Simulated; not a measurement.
# Sn2Ni2Mg3, PBE: a self-consistent calculation at fixed positions

Program: an electronic-structure code (development build), plane waves with its own PAW datasets. The cell is a known structure type with other elements put in, then strained and with its atoms displaced. It was generated, and needn't be a real material.

## Input

Lengths are in Å, energies in eV and positions fractional. Keys for the starting density, mixing and convergence are left out.

```yaml
crystal:
  lattice:
    - [3.775377, 0.117537, 0.102379]
    - [1.574512, -10.589804, -0.02874]
    - [-0.094132, -0.027581, -3.609865]
  atoms:
    - { symbol: Sn, position: [0.203318, 0.667744, 0.030459] }
    - { symbol: Sn, position: [0.748356, 0.347926, 0.947593] }
    - { symbol: Ni, position: [0.283008, 0.432326, 0.470973] }
    - { symbol: Ni, position: [0.732527, 0.577489, 0.504805] }
    - { symbol: Mg, position: [0.420964, 0.173287, 0.538555] }
    - { symbol: Mg, position: [0.576258, 0.836823, 0.472506] }
    - { symbol: Mg, position: [0.009822, 0.993184, 0.067468] }
kpoints:
  mp_grid: { grid: [5, 2, 5], shift: [0.0, 0.0, 0.0] }
magnetization:
  spin_polarized: false
scf:
  occupations: { method: fermi_dirac }
  lower_state_search: "off"
hamiltonian:
  pseudopotentials: { kind: paw }
  xc: pbe
basis:
  ecutwfc: 420
```

## Result

- Free energy: -29499.1324 eV per cell, -4214.1618 eV per atom (its zero depends on the PAW datasets)
- Energy extrapolated to zero smearing: -29499.0581 eV per cell
- Valence electrons: 94
- k-points at the start of the run: 26
- Spin: not polarised

Electrons near each atom are the smooth valence density's integral over a sphere (radii in Å: Sn 1.40, Ni 1.38, Mg 1.40). The spheres may overlap, only waves up to 11 Å⁻¹ are summed, and the values aren't ionic charges.

| Atom | Electrons |
|---|---|
| Sn 1 | 12.22 |
| Sn 2 | 12.26 |
| Ni 3 | 17.62 |
| Ni 4 | 17.57 |
| Mg 5 | 8.88 |
| Mg 6 | 8.90 |
| Mg 7 | 8.86 |

Long-wave Fourier components of the smooth valence density, as its integral over the cell times exp(-iG·r), in electrons:

| h k l | d, Å | Re | Im |
|---|---|---|---|
| 0 1 0 | 10.633 | -26.7 | 1.79 |
| 0 2 0 | 5.316 | 9.97 | 1.05 |
| 1 0 0 | 3.748 | -8.02 | 0.05 |
| 1 1 0 | 3.671 | 0.44 | 2.33 |
| 0 0 1 | 3.606 | -19.1 | -3.62 |
| 0 3 0 | 3.544 | 4.88 | 0.26 |
| 0 1 1 | 3.428 | 21.5 | -1.51 |
| 1 -1 0 | 3.412 | 7.62 | -4.39 |
| 0 1 -1 | 3.402 | 10.5 | 2.02 |
| 1 2 0 | 3.247 | 10.8 | -2.92 |
| 0 2 1 | 3.002 | -8.52 | -3.20 |
| 0 2 -1 | 2.967 | -10.7 | 6.34 |
| 1 -2 0 | 2.908 | 8.00 | 2.82 |
| 1 3 0 | 2.739 | -1.34 | 2.87 |

This state isn't known to be the ground state.
